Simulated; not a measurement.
# V2Co2O6, PBE +U: a self-consistent calculation at fixed positions

Program: an electronic-structure code (development build), plane waves with its own PAW datasets. The cell is a known structure type with other elements put in, at an estimated volume. It was generated, and needn't be a real material.

## Input

Lengths are in Å, energies in eV and positions fractional. Keys for the starting density, mixing and convergence are left out.

```yaml
crystal:
  lattice:
    - [2.18372143, -1.60998159, -4.0120569]
    - [0.0, 2.71305429, -4.0120569]
    - [3.18721974, 1.60998159, 4.0120569]
  atoms:
    - { symbol: V, position: [0.342, 0.342, 0.026], spin: -2.0 }
    - { symbol: V, position: [0.658, 0.658, 0.974], spin: -2.0 }
    - { symbol: Co, position: [0.156, 0.156, 0.468], spin: 3.0 }
    - { symbol: Co, position: [0.844, 0.844, 0.532], spin: 3.0 }
    - { symbol: O, position: [0.54, 0.97, 0.77], spin: 0.0 }
    - { symbol: O, position: [0.26, 0.54, 0.77], spin: 0.0 }
    - { symbol: O, position: [0.97, 0.26, 0.77], spin: 0.0 }
    - { symbol: O, position: [0.46, 0.03, 0.23], spin: 0.0 }
    - { symbol: O, position: [0.74, 0.46, 0.23], spin: 0.0 }
    - { symbol: O, position: [0.03, 0.74, 0.23], spin: 0.0 }
kpoints:
  mp_grid: { grid: [5, 5, 4], shift: [0.0, 0.0, 0.0] }
magnetization:
  spin_polarized: true
scf:
  occupations: { method: methfessel_paxton, width: 0.0128 }
hamiltonian:
  pseudopotentials: { kind: paw }
  xc: pbe
  hubbard:
    projectors: all-electron-ortho-atomic
    sites:
      - { species: Co, l: d, u_eff: 5.66 }
      - { species: V, l: d, u_eff: 3.29 }
basis:
  ecutwfc: 420
```

## Result

- Free energy: -19472.3908 eV per cell, -1947.2391 eV per atom (its zero depends on the PAW datasets)
- Energy extrapolated to zero smearing: -19472.3908 eV per cell
- Valence electrons: 96
- k-points at the start of the run: 51 (the crystal's symmetry wasn't imposed)
- Spin: collinear
- Total spin moment of the cell: about 4.0 μB

Electrons near each atom are the smooth valence density's integral over a sphere (radii in Å: V 1.40, Co 1.39, O 0.95). The spheres may overlap, only waves up to 11 Å⁻¹ are summed, and the values aren't ionic charges. The spin moments are the program's own, from other spheres that don't overlap.

| Atom | Electrons | Spin moment, μB |
|---|---|---|
| V 1 | 14.02 | -0.66 |
| V 2 | 14.02 | -0.66 |
| Co 3 | 17.09 | 2.50 |
| Co 4 | 17.09 | 2.50 |
| O 5 | 5.87 | 0.06 |
| O 6 | 5.87 | 0.05 |
| O 7 | 5.87 | 0.05 |
| O 8 | 5.87 | 0.05 |
| O 9 | 5.87 | 0.06 |
| O 10 | 5.87 | 0.06 |

Long-wave Fourier components of the smooth valence density, as its integral over the cell times exp(-iG·r), in electrons:

| h k l | d, Å | Re | Im |
|---|---|---|---|
| 0 0 1 | 4.586 | -4.24 | 0.00 |
| 1 0 0 | 4.012 | 4.47 | -0.04 |
| 1 1 -1 | 4.012 | 4.47 | -0.05 |
| 0 1 0 | 4.012 | 4.49 | -0.01 |
| 1 0 -1 | 3.581 | -23.1 | -0.05 |
| 1 1 0 | 3.581 | -23.1 | -0.02 |
| 0 1 -1 | 3.581 | -23.1 | 0.04 |
| 1 1 -2 | 2.659 | -22.1 | -0.03 |
| 1 0 1 | 2.659 | -22.1 | -0.03 |
| 0 1 1 | 2.659 | -22.1 | -0.01 |
| 2 1 -1 | 2.422 | 25.7 | 0.00 |
| 1 -1 0 | 2.422 | 25.6 | 0.00 |
| 1 2 -1 | 2.422 | 25.7 | 0.00 |
| 1 0 -2 | 2.301 | 0.07 | -0.06 |

This state isn't known to be the ground state.
